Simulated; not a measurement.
# MnAu2, PBE with spin-orbit coupling: a self-consistent calculation at fixed positions

Program: an electronic-structure code (development build), plane waves with its own PAW datasets. The cell is strained, with displaced atoms. It was generated, and needn't be a real material.

## Input

Lengths are in Å, energies in eV and positions fractional. Keys for the starting density, mixing and convergence are left out.

```yaml
crystal:
  lattice:
    - [0.010683, 3.367683, -0.018181]
    - [3.356505, 0.010683, -0.010228]
    - [1.69666, 1.712408, -4.31907]
  atoms:
    - { symbol: Mn, position: [0.97291, 0.945497, 0.050335] }
    - { symbol: Au, position: [0.446447, 0.311994, 0.345303] }
    - { symbol: Au, position: [0.674761, 0.61209, 0.749597] }
kpoints:
  mp_grid: { grid: [6, 6, 4], shift: [0.5, 0.0, 0.0] }
magnetization:
  noncollinear: true
  spin_orbit: true
scf:
  occupations: { method: fermi_dirac, width: 0.0616 }
hamiltonian:
  pseudopotentials: { kind: paw_fr }
  xc: pbe
basis:
  ecutwfc: 420
```

## Result

- Free energy: -30270.5706 eV per cell, -10090.1902 eV per atom (its zero depends on the PAW datasets)
- Energy extrapolated to zero smearing: -30270.5187 eV per cell
- Valence electrons: 53
- k-points at the start of the run: 72
- Spin: spinor wavefunctions, with every site's spin moment under 0.01 μB

Electrons near each atom are the smooth valence density's integral over a sphere (radii in Å: Mn 1.40, Au 1.40). The spheres may overlap, only waves up to 11 Å⁻¹ are summed, and the values aren't ionic charges.

| Atom | Electrons |
|---|---|
| Mn 1 | 14.54 |
| Au 2 | 18.00 |
| Au 3 | 17.95 |

Long-wave Fourier components of the smooth valence density, as its integral over the cell times exp(-iG·r), in electrons:

| h k l | d, Å | Re | Im |
|---|---|---|---|
| 0 0 1 | 4.305 | 3.37 | -1.26 |
| 1 0 1 | 3.148 | 2.92 | 4.65 |
| 0 1 1 | 3.134 | -3.84 | 1.15 |
| 1 0 0 | 3.125 | -6.43 | 8.64 |
| 0 1 0 | 3.121 | -3.78 | 0.23 |
| 1 1 1 | 2.385 | 24.7 | -5.85 |
| 1 -1 0 | 2.370 | 22.9 | -11.7 |
| 1 0 2 | 2.196 | 16.4 | -17.0 |
| 0 1 2 | 2.188 | 22.1 | -7.66 |
| 0 1 -1 | 2.175 | 19.4 | 12.7 |
| 1 0 -1 | 2.173 | 20.7 | 2.67 |
| 0 0 2 | 2.152 | -4.36 | 2.59 |
| 1 1 2 | 2.097 | 2.31 | 4.07 |
| 1 -1 1 | 2.079 | 2.32 | 2.31 |

A later search on this cell and these settings reached a state 567 meV per atom lower, so the state above isn't the ground state.
